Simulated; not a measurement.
# NC2O2H5, r2SCAN: a self-consistent calculation at fixed positions

Program: an electronic-structure code (development build), plane waves with its own PAW datasets. The cell is a slab in vacuum. It was generated, and needn't be a real material.

## Input

Lengths are in Å, energies in eV and positions fractional. Keys for the starting density, mixing and convergence are left out.

```yaml
crystal:
  lattice:
    - [3.960574, 0.0, 0.0]
    - [-0.282606, 4.601069, 0.0]
    - [0.0, 0.0, 15.474104]
  atoms:
    - { symbol: "N", position: [0.61317, 0.769693, 0.174604] }
    - { symbol: C, position: [0.928739, 0.707818, 0.034801] }
    - { symbol: C, position: [0.744081, 0.559198, 0.110216] }
    - { symbol: O, position: [0.142218, 0.189952, 0.240219] }
    - { symbol: O, position: [0.119761, 0.937595, 0.055681] }
    - { symbol: H, position: [0.502139, 0.425114, 0.085705] }
    - { symbol: H, position: [0.911905, 0.384267, 0.140866] }
    - { symbol: H, position: [0.545433, 0.651558, 0.227787] }
    - { symbol: H, position: [0.446284, 0.870768, 0.155054] }
    - { symbol: H, position: [0.841822, 0.898429, 0.191516] }
kpoints:
  mp_grid: { grid: [5, 4, 1], shift: [0.5, 0.5, 0.0] }
magnetization:
  spin_polarized: false
scf:
  occupations: { method: methfessel_paxton, width: 0.0387 }
  lower_state_search: "off"
hamiltonian:
  pseudopotentials: { kind: paw }
  xc: r2scan
basis:
  ecutwfc: 500
```

## Result

- Free energy: -2096.9619 eV per cell, -209.6962 eV per atom (its zero depends on the PAW datasets)
- Energy extrapolated to zero smearing: -2096.9625 eV per cell
- Valence electrons: 30
- k-points at the start of the run: 10
- Spin: not polarised

Electrons near each atom are the smooth valence density's integral over a sphere (radii in Å: N 1.02, C 1.06, O 0.95, H 0.66). The spheres may overlap, only waves up to 11 Å⁻¹ are summed, and the values aren't ionic charges.

| Atom | Electrons |
|---|---|
| N 1 | 5.74 |
| C 2 | 4.33 |
| C 3 | 4.50 |
| O 4 | 5.29 |
| O 5 | 5.76 |
| H 6 | 0.79 |
| H 7 | 0.74 |
| H 8 | 0.94 |
| H 9 | 1.24 |
| H 10 | 0.82 |

Long-wave Fourier components of the smooth valence density, as the integral over the cell of the density times exp(-iG·r), in electrons:

| h k l | d, Å | Re | Im |
|---|---|---|---|
| 0 0 1 | 15.474 | 17.4 | -19.6 |
| 0 0 2 | 7.737 | -1.79 | -16.5 |
| 0 0 3 | 5.158 | -4.13 | -3.61 |
| 0 1 0 | 4.601 | 3.08 | 5.73 |
| 0 1 1 | 4.410 | 2.76 | 5.06 |
| 0 1 -1 | 4.410 | -0.05 | 8.80 |
| 0 1 2 | 3.955 | 5.79 | 5.25 |
| 0 1 -2 | 3.955 | -6.28 | 5.72 |
| 1 0 0 | 3.953 | 5.24 | 0.13 |
| 0 0 4 | 3.869 | 2.73 | -1.79 |
| 1 0 1 | 3.830 | 3.98 | -0.12 |
| 1 0 -1 | 3.830 | 3.97 | 2.93 |
| 1 0 2 | 3.520 | 6.48 | 0.23 |
| 1 0 -2 | 3.520 | 0.38 | 1.39 |

This state isn't known to be the ground state.
